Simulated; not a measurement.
# YbSbO6Cs2, PBE: a self-consistent calculation at fixed positions

Program: an electronic-structure code (development build), plane waves with its own PAW datasets. The cell is a known structure type with other elements put in, then strained and with its atoms displaced. It was generated, and needn't be a real material.

## Input

Lengths are in Å, energies in eV and positions fractional. Keys for the starting density, mixing and convergence are left out.

```yaml
crystal:
  lattice:
    - [0.000286, 4.484824, 4.404319]
    - [4.370782, 0.044001, 4.360604]
    - [4.427472, 4.497798, -0.012688]
  atoms:
    - { symbol: Yb, position: [0.544662, 0.513859, 0.463295] }
    - { symbol: Sb, position: [0.000277, 0.006718, 0.999412] }
    - { symbol: O, position: [0.792179, 0.221396, 0.209431] }
    - { symbol: O, position: [0.276771, 0.70687, 0.238619] }
    - { symbol: O, position: [0.276013, 0.74961, 0.79667] }
    - { symbol: O, position: [0.776303, 0.273255, 0.741212] }
    - { symbol: O, position: [0.248015, 0.226517, 0.800012] }
    - { symbol: O, position: [0.804613, 0.776848, 0.250263] }
    - { symbol: Cs, position: [0.254349, 0.247275, 0.249773] }
    - { symbol: Cs, position: [0.758584, 0.71462, 0.756167] }
kpoints:
  mp_grid: { grid: [4, 4, 4], shift: [0.0, 0.5, 0.0] }
magnetization:
  spin_polarized: false
scf:
  occupations: { method: fermi_dirac }
  lower_state_search: "off"
hamiltonian:
  pseudopotentials: { kind: paw }
  xc: pbe
basis:
  ecutwfc: 420
```

## Result

- Free energy: -35024.5400 eV per cell, -3502.4540 eV per atom (its zero depends on the PAW datasets)
- Energy extrapolated to zero smearing: -35024.2759 eV per cell
- Valence electrons: 93
- k-points at the start of the run: 32
- Spin: not polarised

Electrons near each atom are the smooth valence density's integral over a sphere (radii in Å: Yb 1.40, Sb 1.40, O 0.95, Cs 1.40). The spheres may overlap, only waves up to 11 Å⁻¹ are summed, and the values aren't ionic charges.

| Atom | Electrons |
|---|---|
| Yb 1 | 21.90 |
| Sb 2 | 13.77 |
| O 3 | 5.68 |
| O 4 | 5.49 |
| O 5 | 5.53 |
| O 6 | 5.55 |
| O 7 | 5.51 |
| O 8 | 5.69 |
| Cs 9 | 6.74 |
| Cs 10 | 6.76 |

Long-wave Fourier components of the smooth valence density, as its integral over the cell times exp(-iG·r), in electrons:

| h k l | d, Å | Re | Im |
|---|---|---|---|
| 0 0 1 | 5.134 | -2.94 | -4.94 |
| 1 0 0 | 5.114 | -5.08 | 5.21 |
| 1 1 1 | 5.113 | 0.11 | 1.11 |
| 0 1 0 | 5.046 | -9.19 | 1.03 |
| 1 0 1 | 4.469 | 29.6 | -5.02 |
| 0 1 1 | 4.398 | 30.7 | 0.09 |
| 1 1 0 | 4.388 | 29.7 | -8.88 |
| 1 1 2 | 3.155 | 23.8 | -1.84 |
| 2 1 1 | 3.142 | 22.8 | -4.13 |
| 1 0 -1 | 3.127 | 21.7 | -8.71 |
| 0 1 -1 | 3.120 | 22.5 | -5.04 |
| 1 -1 0 | 3.115 | 23.3 | -0.50 |
| 1 2 1 | 3.087 | 22.9 | 0.20 |
| 2 1 2 | 2.698 | -3.61 | 0.25 |

This state isn't known to be the ground state.
